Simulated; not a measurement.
# ZnPtC6N6, a composed functional: a self-consistent calculation at fixed positions

Program: an electronic-structure code (development build), plane waves with its own PAW datasets. The cell is strained, with displaced atoms. It was generated, and needn't be a real material.

## Input

Lengths are in Å, energies in eV and positions fractional. Keys for the starting density, mixing and convergence are left out.

```yaml
crystal:
  lattice:
    - [0.10479008, 5.43793198, 5.38772269]
    - [5.4871716, 0.07020148, 5.42231129]
    - [5.52142215, 5.50677113, 0.03595093]
  atoms:
    - { symbol: Zn, position: [0.50690231, 0.52084179, 0.49687579] }
    - { symbol: Pt, position: [0.98325006, 0.98687726, 0.01530632] }
    - { symbol: C, position: [0.178027, 0.20356837, 0.80355147] }
    - { symbol: C, position: [0.81481647, 0.80606408, 0.18873806] }
    - { symbol: C, position: [0.77699669, 0.19164024, 0.20681984] }
    - { symbol: C, position: [0.19854663, 0.80857172, 0.79764499] }
    - { symbol: C, position: [0.18824435, 0.80624813, 0.19552513] }
    - { symbol: C, position: [0.78411748, 0.19345302, 0.81911387] }
    - { symbol: "N", position: [0.28992558, 0.32601876, 0.67836625] }
    - { symbol: "N", position: [0.69899351, 0.70199808, 0.29040282] }
    - { symbol: "N", position: [0.71459066, 0.29154181, 0.29941346] }
    - { symbol: "N", position: [0.27884998, 0.70881679, 0.69902608] }
    - { symbol: "N", position: [0.30335414, 0.7088693, 0.29413085] }
    - { symbol: "N", position: [0.70981841, 0.30251149, 0.68976885] }
kpoints:
  mp_grid: { grid: [3, 3, 3], shift: [0.0, 0.0, 0.0] }
magnetization:
  spin_polarized: false
scf:
  occupations: { method: fermi_dirac }
  lower_state_search: "off"
hamiltonian:
  pseudopotentials: { kind: paw }
  xc: { exchange: rpbe, correlation: lda }
basis:
  ecutwfc: 420
```

## Result

- Free energy: -19879.9035 eV per cell, -1419.9931 eV per atom (its zero depends on the PAW datasets)
- Energy extrapolated to zero smearing: -19879.9035 eV per cell
- Valence electrons: 84
- k-points at the start of the run: 14
- Spin: not polarised

Electrons near each atom are the smooth valence density's integral over a sphere (radii in Å: Zn 1.40, Pt 1.40, C 1.06, N 1.02). The spheres may overlap, only waves up to 11 Å⁻¹ are summed, and the values aren't ionic charges.

| Atom | Electrons |
|---|---|
| Zn 1 | 11.25 |
| Pt 2 | 17.35 |
| C 3 | 4.18 |
| C 4 | 4.70 |
| C 5 | 4.89 |
| C 6 | 4.85 |
| C 7 | 4.59 |
| C 8 | 4.71 |
| N 9 | 5.07 |
| N 10 | 5.30 |
| N 11 | 5.50 |
| N 12 | 5.51 |
| N 13 | 5.31 |
| N 14 | 5.41 |

Long-wave Fourier components of the smooth valence density, as its integral over the cell times exp(-iG·r), in electrons:

| h k l | d, Å | Re | Im |
|---|---|---|---|
| 1 1 1 | 6.345 | 3.37 | 3.18 |
| 0 0 1 | 6.289 | 2.87 | -2.28 |
| 0 1 0 | 6.238 | 3.49 | 2.97 |
| 1 0 0 | 6.184 | 4.33 | 2.44 |
| 0 1 1 | 5.450 | 43.6 | -1.40 |
| 1 0 1 | 5.436 | 43.9 | 1.76 |
| 1 1 0 | 5.387 | 44.0 | 1.96 |
| 1 1 2 | 3.899 | 14.7 | -0.48 |
| 1 2 1 | 3.856 | 14.6 | -0.73 |
| 2 1 1 | 3.826 | 13.9 | 0.99 |
| 0 1 -1 | 3.826 | 14.8 | 2.60 |
| 1 0 -1 | 3.807 | 13.3 | 1.84 |
| 1 -1 0 | 3.801 | 12.8 | 1.51 |
| 1 2 2 | 3.317 | 3.16 | 3.17 |

This state isn't known to be the ground state.
